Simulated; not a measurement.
# H2Al2SrCo, HSE06: a self-consistent calculation at fixed positions

Program: an electronic-structure code (development build), plane waves with its own PAW datasets. The cell is a crystal's, with a point defect. It was generated, and needn't be a real material.

## Input

Lengths are in Å, energies in eV and positions fractional. Keys for the starting density, mixing and convergence are left out.

```yaml
crystal:
  lattice:
    - [2.323973, 4.098305, 0.01028]
    - [-2.374541, 4.1275, -0.039625]
    - [0.052068, -0.017676, 4.926889]
  atoms:
    - { symbol: H, position: [0.332652, 0.330454, 0.100634] }
    - { symbol: H, position: [0.674127, 0.666517, 0.91612] }
    - { symbol: Al, position: [0.32881, 0.32953, 0.448104] }
    - { symbol: Al, position: [0.685042, 0.661275, 0.540997] }
    - { symbol: Sr, position: [0.01572, 0.998808, 0.976379] }
    - { symbol: Co, position: [0.604792, 0.807847, 0.184027] }
kpoints:
  mp_grid: { grid: [3, 3, 2], shift: [0, 0, 0] }
magnetization:
  spin_polarized: false
scf:
  occupations: { method: fermi_dirac }
hamiltonian:
  pseudopotentials: { kind: paw }
  xc: hse06
total_charge: 1
basis:
  ecutwfc: 420
```

## Result

The hybrid ran on the mesh above. Its free energy and density were then corrected to a 5×5×4 mesh, by adding the change that a PBE run showed between the two meshes.

- Free energy: -9783.4046 eV per cell, -1630.5674 eV per atom (its zero depends on the PAW datasets)
- Valence electrons: 34
- k-points at the start of the run: 10
- Spin: not polarised

Electrons near each atom are the smooth valence density's integral over a sphere (radii in Å: H 0.66, Al 1.40, Sr 1.40, Co 1.39). The spheres may overlap, only waves up to 11 Å⁻¹ are summed, and the values aren't ionic charges.

| Atom | Electrons |
|---|---|
| H 1 | 0.62 |
| H 2 | 0.78 |
| Al 3 | 1.97 |
| Al 4 | 2.76 |
| Sr 5 | 8.00 |
| Co 6 | 17.13 |

Long-wave Fourier components of the smooth valence density, as its integral over the cell times exp(-iG·r), in electrons:

| h k l | d, Å | Re | Im |
|---|---|---|---|
| 0 0 1 | 4.926 | 11.4 | -13.1 |
| 1 1 0 | 4.113 | -8.38 | -8.09 |
| 0 1 0 | 4.101 | 9.30 | 13.6 |
| 1 0 0 | 4.058 | -7.06 | 8.26 |
| 0 1 -1 | 3.186 | -3.56 | 8.40 |
| 1 1 -1 | 3.168 | 5.73 | -14.2 |
| 1 0 1 | 3.155 | 7.08 | 13.0 |
| 1 1 1 | 3.146 | -4.91 | 7.79 |
| 0 1 1 | 3.118 | 16.7 | 1.33 |
| 1 0 -1 | 3.109 | -5.92 | -7.50 |
| 0 0 2 | 2.463 | -3.52 | -7.06 |
| 1 2 0 | 2.381 | 6.62 | -11.1 |
| 2 1 0 | 2.355 | 15.3 | -1.83 |
| 1 -1 0 | 2.349 | 7.56 | 10.1 |

This state isn't known to be the ground state.
